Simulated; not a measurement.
# Pb2SrAl2, PBE: a self-consistent calculation at fixed positions

Program: an electronic-structure code (development build), plane waves with its own PAW datasets. The cell is strained, with displaced atoms. It was generated, and needn't be a real material.

## Input

Lengths are in Å, energies in eV and positions fractional. Keys for the starting density, mixing and convergence are left out.

```yaml
crystal:
  lattice:
    - [-0.019888, 4.46722, 0.02942]
    - [4.594092, -0.019888, 0.041423]
    - [2.235138, 2.186759, -5.701444]
  atoms:
    - { symbol: Pb, position: [0.425024, 0.336574, 0.199101] }
    - { symbol: Pb, position: [0.659716, 0.623427, 0.741259] }
    - { symbol: Sr, position: [0.106723, 0.035805, 0.001506] }
    - { symbol: Al, position: [0.822552, 0.320543, 0.425034] }
    - { symbol: Al, position: [0.249947, 0.711534, 0.483451] }
kpoints:
  mp_grid: { grid: [4, 4, 3], shift: [0.5, 0.5, 0.0] }
magnetization:
  spin_polarized: false
scf:
  occupations: { method: fermi_dirac }
  lower_state_search: "off"
hamiltonian:
  pseudopotentials: { kind: paw }
  xc: pbe
basis:
  ecutwfc: 420
```

## Result

- Free energy: -28429.8697 eV per cell, -5685.9739 eV per atom (its zero depends on the PAW datasets)
- Energy extrapolated to zero smearing: -28429.8313 eV per cell
- Valence electrons: 44
- k-points at the start of the run: 24
- Spin: not polarised

Electrons near each atom are the smooth valence density's integral over a sphere (radii in Å: Pb 1.40, Sr 1.40, Al 1.40). The spheres may overlap, only waves up to 11 Å⁻¹ are summed, and the values aren't ionic charges.

| Atom | Electrons |
|---|---|
| Pb 1 | 12.48 |
| Pb 2 | 12.38 |
| Sr 3 | 8.17 |
| Al 4 | 2.16 |
| Al 5 | 2.15 |

Long-wave Fourier components of the smooth valence density, as its integral over the cell times exp(-iG·r), in electrons:

| h k l | d, Å | Re | Im |
|---|---|---|---|
| 0 0 1 | 5.736 | 7.02 | -0.61 |
| 0 1 0 | 4.291 | -6.95 | -2.92 |
| 0 1 1 | 4.238 | -9.65 | -6.75 |
| 1 0 0 | 4.181 | -8.57 | -0.24 |
| 1 0 1 | 4.144 | -10.2 | -2.85 |
| 1 -1 0 | 3.217 | 17.9 | -8.08 |
| 1 1 1 | 3.188 | 17.4 | -3.14 |
| 0 1 -1 | 2.965 | 15.2 | -1.82 |
| 1 0 -1 | 2.924 | 10.7 | -6.21 |
| 0 1 2 | 2.913 | 9.29 | 1.66 |
| 1 0 2 | 2.886 | 11.0 | -1.97 |
| 0 0 2 | 2.868 | -8.03 | -4.75 |
| 1 1 0 | 2.813 | 2.24 | -3.32 |
| 1 -1 1 | 2.810 | 4.04 | -1.64 |

This state isn't known to be the ground state.
